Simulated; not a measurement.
# Nd6Ge8Li8, PBE: a self-consistent calculation at fixed positions

Program: an electronic-structure code (development build), plane waves with its own PAW datasets. The cell is a slab in vacuum. It was generated, and needn't be a real material.

## Input

Lengths are in Å, energies in eV and positions fractional. Keys for the starting density, mixing and convergence are left out.

```yaml
crystal:
  lattice:
    - [6.87809, 0.0, 0.0]
    - [-0.263566, 4.359699, 0.0]
    - [0.0, 0.0, 22.200682]
  atoms:
    - { symbol: Nd, position: [0.054133, 0.089769, 0.037253] }
    - { symbol: Nd, position: [0.452682, 0.546226, 0.380074] }
    - { symbol: Nd, position: [0.533995, 0.086314, 0.129599] }
    - { symbol: Nd, position: [0.987142, 0.476047, 0.453804] }
    - { symbol: Nd, position: [0.9787, 0.472514, 0.277785] }
    - { symbol: Nd, position: [0.432137, 0.982772, 0.60727] }
    - { symbol: Ge, position: [0.736874, 0.59656, 0.032365] }
    - { symbol: Ge, position: [0.165482, 0.979989, 0.377119] }
    - { symbol: Ge, position: [0.340291, 0.556676, 0.019106] }
    - { symbol: Ge, position: [0.807799, 0.991659, 0.371002] }
    - { symbol: Ge, position: [0.517147, 0.554083, 0.224154] }
    - { symbol: Ge, position: [0.921143, 0.924009, 0.550694] }
    - { symbol: Ge, position: [0.00868, 0.030734, 0.170631] }
    - { symbol: Ge, position: [0.439597, 0.454355, 0.515556] }
    - { symbol: Li, position: [0.855839, 0.63433, 0.160628] }
    - { symbol: Li, position: [0.280039, 0.025816, 0.481671] }
    - { symbol: Li, position: [0.202961, 0.554285, 0.148048] }
    - { symbol: Li, position: [0.64149, 0.951365, 0.48035] }
    - { symbol: Li, position: [0.69167, 0.06188, 0.262236] }
    - { symbol: Li, position: [0.161409, 0.464754, 0.587553] }
    - { symbol: Li, position: [0.323748, 0.001302, 0.254035] }
    - { symbol: Li, position: [0.818306, 0.551449, 0.607732] }
kpoints:
  mp_grid: { grid: [3, 4, 1], shift: [0.5, 0.0, 0.0] }
magnetization:
  spin_polarized: false
scf:
  occupations: { method: methfessel_paxton, width: 0.0322 }
  lower_state_search: "off"
hamiltonian:
  pseudopotentials: { kind: paw }
  xc: pbe
basis:
  ecutwfc: 420
```

## Result

- Free energy: -79976.7392 eV per cell, -3635.3063 eV per atom (its zero depends on the PAW datasets)
- Energy extrapolated to zero smearing: -79976.7378 eV per cell
- Valence electrons: 220
- k-points at the start of the run: 7
- Spin: not polarised

Electrons near each atom are the smooth valence density's integral over a sphere (radii in Å: Nd 1.40, Ge 1.40, Li 1.40). The spheres may overlap, only waves up to 11 Å⁻¹ are summed, and the values aren't ionic charges.

| Atom | Electrons |
|---|---|
| Nd 1 | 11.53 |
| Nd 2 | 11.52 |
| Nd 3 | 11.46 |
| Nd 4 | 11.56 |
| Nd 5 | 11.50 |
| Nd 6 | 11.55 |
| Ge 7 | 12.71 |
| Ge 8 | 13.13 |
| Ge 9 | 12.76 |
| Ge 10 | 13.03 |
| Ge 11 | 12.97 |
| Ge 12 | 12.93 |
| Ge 13 | 13.04 |
| Ge 14 | 13.06 |
| Li 15 | 3.38 |
| Li 16 | 3.18 |
| Li 17 | 2.89 |
| Li 18 | 2.95 |
| Li 19 | 3.01 |
| Li 20 | 2.84 |
| Li 21 | 2.81 |
| Li 22 | 2.85 |

Long-wave Fourier components of the smooth valence density, as its integral over the cell times exp(-iG·r), in electrons:

| h k l | d, Å | Re | Im |
|---|---|---|---|
| 0 0 1 | 22.201 | -31.4 | -84.1 |
| 0 0 2 | 11.100 | 42.5 | -23.6 |
| 0 0 3 | 7.400 | 5.31 | -8.59 |
| 1 0 0 | 6.866 | 4.25 | -2.97 |
| 1 0 1 | 6.559 | 1.38 | -5.79 |
| 1 0 -1 | 6.559 | -7.33 | 12.5 |
| 1 0 2 | 5.839 | 2.84 | 4.92 |
| 1 0 -2 | 5.839 | -1.44 | -18.8 |
| 0 0 4 | 5.550 | 4.33 | -19.5 |
| 1 0 3 | 5.033 | -0.12 | -11.2 |
| 1 0 -3 | 5.033 | 4.07 | 5.03 |
| 0 0 5 | 4.440 | 43.8 | 3.54 |
| 0 1 0 | 4.360 | 0.82 | 9.38 |
| 1 0 4 | 4.316 | 2.72 | -1.46 |

This state isn't known to be the ground state.
